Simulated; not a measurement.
# Ba2LaNbS6, r2SCAN: a self-consistent calculation at fixed positions

Program: an electronic-structure code (development build), plane waves with its own PAW datasets. The cell is a known structure type with other elements put in, at an estimated volume. It was generated, and needn't be a real material.

## Input

Lengths are in Å, energies in eV and positions fractional. Keys for the starting density, mixing and convergence are left out.

```yaml
crystal:
  lattice:
    - [1.96258946, 3.40494129, 5.52633524]
    - [1.96258946, -3.40494129, 5.52633524]
    - [3.92535935, 0.0, -5.52633524]
  atoms:
    - { symbol: Ba, position: [0.2524, 0.2524, 0.7546] }
    - { symbol: Ba, position: [0.7476, 0.7476, 0.2454] }
    - { symbol: La, position: [0.0, 0.0, 0.0] }
    - { symbol: Nb, position: [0.5, 0.5, 0.5] }
    - { symbol: S, position: [0.281, 0.281, 0.356] }
    - { symbol: S, position: [0.719, 0.719, 0.644] }
    - { symbol: S, position: [0.274, 0.758, 0.7323] }
    - { symbol: S, position: [0.242, 0.726, 0.2677] }
    - { symbol: S, position: [0.726, 0.242, 0.2677] }
    - { symbol: S, position: [0.758, 0.274, 0.7323] }
kpoints:
  mp_grid: { grid: [3, 3, 3], shift: [0.5, 0.5, 0.5] }
magnetization:
  spin_polarized: false
scf:
  occupations: { method: gaussian, width: 0.0325 }
  lower_state_search: "off"
hamiltonian:
  pseudopotentials: { kind: paw }
  xc: r2scan
basis:
  ecutwfc: 500
```

## Result

- Free energy: -28206.2056 eV per cell, -2820.6206 eV per atom (its zero depends on the PAW datasets)
- Energy extrapolated to zero smearing: -28206.2056 eV per cell
- Valence electrons: 80
- k-points at the start of the run: 10
- Spin: not polarised

Electrons near each atom are the smooth valence density's integral over a sphere (radii in Å: Ba 1.40, La 1.40, Nb 1.40, S 1.32). The spheres may overlap, only waves up to 11 Å⁻¹ are summed, and the values aren't ionic charges.

| Atom | Electrons |
|---|---|
| Ba 1 | 7.35 |
| Ba 2 | 7.35 |
| La 3 | 8.48 |
| Nb 4 | 12.50 |
| S 5 | 5.72 |
| S 6 | 5.72 |
| S 7 | 5.70 |
| S 8 | 5.70 |
| S 9 | 5.70 |
| S 10 | 5.70 |

Long-wave Fourier components of the smooth valence density, as its integral over the cell times exp(-iG·r), in electrons:

| h k l | d, Å | Re | Im |
|---|---|---|---|
| 0 1 0 | 5.554 | -5.53 | 0.00 |
| 1 0 0 | 5.554 | -5.53 | 0.00 |
| 0 0 1 | 5.548 | -10.2 | 0.00 |
| 1 1 -1 | 5.526 | -5.76 | 0.00 |
| 0 1 -1 | 4.804 | 12.6 | 0.00 |
| 1 0 -1 | 4.804 | 12.6 | 0.00 |
| 1 1 0 | 4.800 | 13.7 | 0.00 |
| 1 -1 0 | 3.405 | 14.4 | 0.00 |
| 0 1 1 | 3.401 | 16.6 | 0.00 |
| 1 0 1 | 3.401 | 16.6 | 0.00 |
| 1 2 -1 | 3.391 | 14.6 | 0.00 |
| 2 1 -1 | 3.391 | 14.6 | 0.00 |
| 1 1 -2 | 3.389 | 12.6 | 0.00 |
| 1 -1 1 | 2.902 | -4.62 | 0.00 |

This state isn't known to be the ground state.
